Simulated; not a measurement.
# PuO2, LDA +U with spin-orbit coupling: a self-consistent calculation at fixed positions

Program: an electronic-structure code (development build), plane waves with its own PAW datasets. The cell is a known structure type with other elements put in, at an estimated volume, with no exact symmetry. It was generated, and needn't be a real material.

## Input

Lengths are in Å, energies in eV and positions fractional. Keys for the starting density, mixing and convergence are left out.

```yaml
crystal:
  lattice:
    - [0.0, 2.74575439, 2.74575439]
    - [2.74575439, 0.0, 2.74575439]
    - [2.74575439, 2.74575439, 0.0]
  atoms:
    - { symbol: Pu, position: [0.010031612, 0.998995964, 0.99234036] }
    - { symbol: O, position: [0.249992511, 0.256984614, 0.248444704] }
    - { symbol: O, position: [0.754012394, 0.723714528, 0.762826615] }
kpoints:
  mp_grid: { grid: [6, 6, 6], shift: [0.0, 0.0, 0.0] }
magnetization:
  noncollinear: true
  spin_orbit: true
scf:
  occupations: { method: fermi_dirac, width: 0.0127 }
hamiltonian:
  pseudopotentials: { kind: paw_fr }
  xc: lda
  hubbard:
    projectors: all-electron-ortho-atomic
    sites: [{ species: Pu, l: f, u: 3.07, j: 0.41 }]
basis:
  ecutwfc: 420
```

## Result

- Free energy: -15884.3985 eV per cell, -5294.7995 eV per atom (its zero depends on the PAW datasets)
- Energy extrapolated to zero smearing: -15884.3985 eV per cell
- Valence electrons: 28
- k-points at the start of the run: 112
- Spin: spinor wavefunctions, with every site's spin moment under 0.01 μB

Electrons near each atom are the smooth valence density's integral over a sphere (radii in Å: Pu 1.40, O 0.95). The spheres may overlap, only waves up to 11 Å⁻¹ are summed, and the values aren't ionic charges.

| Atom | Electrons |
|---|---|
| Pu 1 | 13.10 |
| O 2 | 5.67 |
| O 3 | 5.67 |

Eigenvalues of the Hubbard occupation matrices (spin and orbital together):

- Pu 1 5f: 0.04 0.04 0.05 0.05 0.05 0.05 0.06 0.06 0.22 0.22 0.99 0.99 0.99 0.99

Long-wave Fourier components of the smooth valence density, as the integral over the cell of the density times exp(-iG·r), in electrons:

| h k l | d, Å | Re | Im |
|---|---|---|---|
| 0 0 1 | 3.171 | 8.27 | 0.36 |
| 0 1 0 | 3.171 | 6.89 | -0.01 |
| 1 0 0 | 3.171 | 7.96 | -0.49 |
| 1 1 1 | 3.171 | 8.30 | -0.06 |
| 0 1 1 | 2.746 | -2.01 | 0.14 |
| 1 0 1 | 2.746 | -1.99 | 0.31 |
| 1 1 0 | 2.746 | -1.98 | -0.78 |
| 0 1 -1 | 1.942 | 8.84 | 0.42 |
| 1 0 -1 | 1.942 | 8.90 | -0.22 |
| 1 1 2 | 1.942 | 8.92 | -0.01 |
| 1 2 1 | 1.942 | 8.86 | 0.41 |
| 1 -1 0 | 1.942 | 8.88 | -0.64 |
| 2 1 1 | 1.942 | 8.91 | -0.23 |
| 0 1 2 | 1.656 | 1.88 | 0.18 |

A later search on this cell and these settings reached a state 328 meV per atom lower, so the state above isn't the ground state. An open f shell has many self-consistent states, and a run often ends in a higher one.
